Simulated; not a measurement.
# Si2Er2Al, r2SCAN: a self-consistent calculation at fixed positions

Program: an electronic-structure code (development build), plane waves with its own PAW datasets. The cell is strained, with displaced atoms. It was generated, and needn't be a real material.

## Input

Lengths are in Å, energies in eV and positions fractional. Keys for the starting density, mixing and convergence are left out.

```yaml
crystal:
  lattice:
    - [-0.005806, 0.098516, 3.990578]
    - [4.262949, -2.903259, 1.918883]
    - [4.219403, 2.829659, -1.931228]
  atoms:
    - { symbol: Si, position: [0.826963, 0.693127, 0.266323] }
    - { symbol: Si, position: [0.181512, 0.308495, 0.70078] }
    - { symbol: Er, position: [0.536515, 0.707133, 0.724433] }
    - { symbol: Er, position: [0.482702, 0.272582, 0.287506] }
    - { symbol: Al, position: [0.00477, 0.998767, 0.990824] }
kpoints:
  mp_grid: { grid: [5, 4, 4], shift: [0.5, 0.5, 0.5] }
magnetization:
  spin_polarized: false
scf:
  occupations: { method: fermi_dirac }
  lower_state_search: standard
hamiltonian:
  pseudopotentials: { kind: paw }
  xc: r2scan
basis:
  ecutwfc: 500
```

## Result

- Free energy: -26014.5801 eV per cell, -5202.9160 eV per atom (its zero depends on the PAW datasets)
- Energy extrapolated to zero smearing: -26014.2084 eV per cell
- Valence electrons: 55
- k-points at the start of the run: 40
- Spin: not polarised

Electrons near each atom are the smooth valence density's integral over a sphere (radii in Å: Si 1.40, Er 1.40, Al 1.40). The spheres may overlap, only waves up to 11 Å⁻¹ are summed, and the values aren't ionic charges.

| Atom | Electrons |
|---|---|
| Si 1 | 3.56 |
| Si 2 | 3.53 |
| Er 3 | 20.07 |
| Er 4 | 20.06 |
| Al 5 | 2.17 |

Long-wave Fourier components of the smooth valence density, as its integral over the cell times exp(-iG·r), in electrons:

| h k l | d, Å | Re | Im |
|---|---|---|---|
| 0 1 0 | 4.841 | -7.63 | -0.46 |
| 0 0 1 | 4.764 | -6.53 | 0.26 |
| 0 1 1 | 4.241 | -26.4 | -0.31 |
| 1 0 -1 | 3.611 | 9.28 | 0.10 |
| 1 1 0 | 3.605 | -1.29 | 0.10 |
| 1 0 0 | 3.368 | -28.5 | 1.80 |
| 1 1 -1 | 3.218 | -29.0 | -1.33 |
| 0 1 -1 | 2.913 | 27.0 | 3.08 |
| 1 -1 -1 | 2.652 | 23.3 | -2.06 |
| 1 1 1 | 2.622 | 26.2 | -0.84 |
| 1 2 0 | 2.573 | 25.7 | 1.67 |
| 0 2 1 | 2.561 | 14.3 | 1.30 |
| 1 0 -2 | 2.554 | 21.9 | 0.31 |
| 0 1 2 | 2.527 | 14.6 | -0.16 |

This state isn't known to be the ground state.
